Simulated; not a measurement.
# Rh2F6Pr2O2Cl2, a composed functional: a self-consistent calculation at fixed positions

Program: an electronic-structure code (development build), plane waves with its own PAW datasets. The cell is a stack of two films. It was generated, and needn't be a real material.

## Input

Lengths are in Å, energies in eV and positions fractional. Keys for the starting density, mixing and convergence are left out.

```yaml
crystal:
  lattice:
    - [4.425995, -0.016384, -0.030848]
    - [-1.195927, -4.151852, 0.052734]
    - [-0.083263, -0.129011, 12.187089]
  atoms:
    - { symbol: Rh, position: [0.836219, 0.645143, 0.264413] }
    - { symbol: Rh, position: [0.510656, 0.983728, 0.052024] }
    - { symbol: F, position: [0.832656, 0.974601, 0.163585] }
    - { symbol: F, position: [0.165948, 0.639211, 0.162176] }
    - { symbol: F, position: [0.511384, 0.312873, 0.159294] }
    - { symbol: F, position: [0.837413, 0.313055, 0.370216] }
    - { symbol: F, position: [0.506998, 0.649201, 0.369656] }
    - { symbol: F, position: [0.167058, 0.969462, 0.37234] }
    - { symbol: Pr, position: [0.498602, 0.079086, 0.589149] }
    - { symbol: Pr, position: [0.010025, 0.582974, 0.903209] }
    - { symbol: O, position: [0.004484, 0.075877, 0.4976] }
    - { symbol: O, position: [0.504493, 0.578431, 0.497123] }
    - { symbol: Cl, position: [0.504598, 0.078092, 0.813823] }
    - { symbol: Cl, position: [0.998418, 0.56779, 0.673836] }
kpoints:
  mp_grid: { grid: [4, 4, 2], shift: [0.5, 0.5, 0.0] }
magnetization:
  spin_polarized: false
scf:
  occupations: { method: fermi_dirac }
  lower_state_search: "off"
hamiltonian:
  pseudopotentials: { kind: paw }
  xc: { exchange: { pbe: 0.46, rpbe: 0.54 }, correlation: lda }
basis:
  ecutwfc: 420
```

## Result

- Free energy: -35186.5763 eV per cell, -2513.3269 eV per atom (its zero depends on the PAW datasets)
- Energy extrapolated to zero smearing: -35186.0890 eV per cell
- Valence electrons: 128
- k-points at the start of the run: 16
- Spin: not polarised

Electrons near each atom are the smooth valence density's integral over a sphere (radii in Å: Rh 1.40, F 0.96, Pr 1.40, O 0.95, Cl 1.28). The spheres may overlap, only waves up to 11 Å⁻¹ are summed, and the values aren't ionic charges.

| Atom | Electrons |
|---|---|
| Rh 1 | 16.61 |
| Rh 2 | 16.22 |
| F 3 | 6.81 |
| F 4 | 6.72 |
| F 5 | 6.72 |
| F 6 | 6.70 |
| F 7 | 6.67 |
| F 8 | 6.58 |
| Pr 9 | 10.37 |
| Pr 10 | 10.41 |
| O 11 | 5.42 |
| O 12 | 5.51 |
| Cl 13 | 6.35 |
| Cl 14 | 6.34 |

Long-wave Fourier components of the smooth valence density, as its integral over the cell times exp(-iG·r), in electrons:

| h k l | d, Å | Re | Im |
|---|---|---|---|
| 0 0 1 | 12.184 | -1.92 | -29.1 |
| 0 0 2 | 6.092 | -0.83 | -4.28 |
| 1 0 0 | 4.258 | -6.16 | 12.2 |
| 0 1 0 | 4.155 | 4.92 | 11.8 |
| 0 0 3 | 4.061 | -4.63 | 0.54 |
| 1 0 -1 | 4.029 | -16.2 | 2.04 |
| 1 0 1 | 4.010 | 7.31 | -2.75 |
| 0 1 1 | 3.959 | 15.5 | 8.04 |
| 0 1 -1 | 3.908 | -5.60 | 0.84 |
| 1 0 -2 | 3.502 | -14.7 | -24.4 |
| 1 -1 0 | 3.488 | -19.3 | -14.8 |
| 1 0 2 | 3.478 | -16.5 | 4.58 |
| 0 1 2 | 3.467 | 12.2 | -21.0 |
| 0 1 -2 | 3.399 | 21.0 | 4.96 |

This state isn't known to be the ground state.
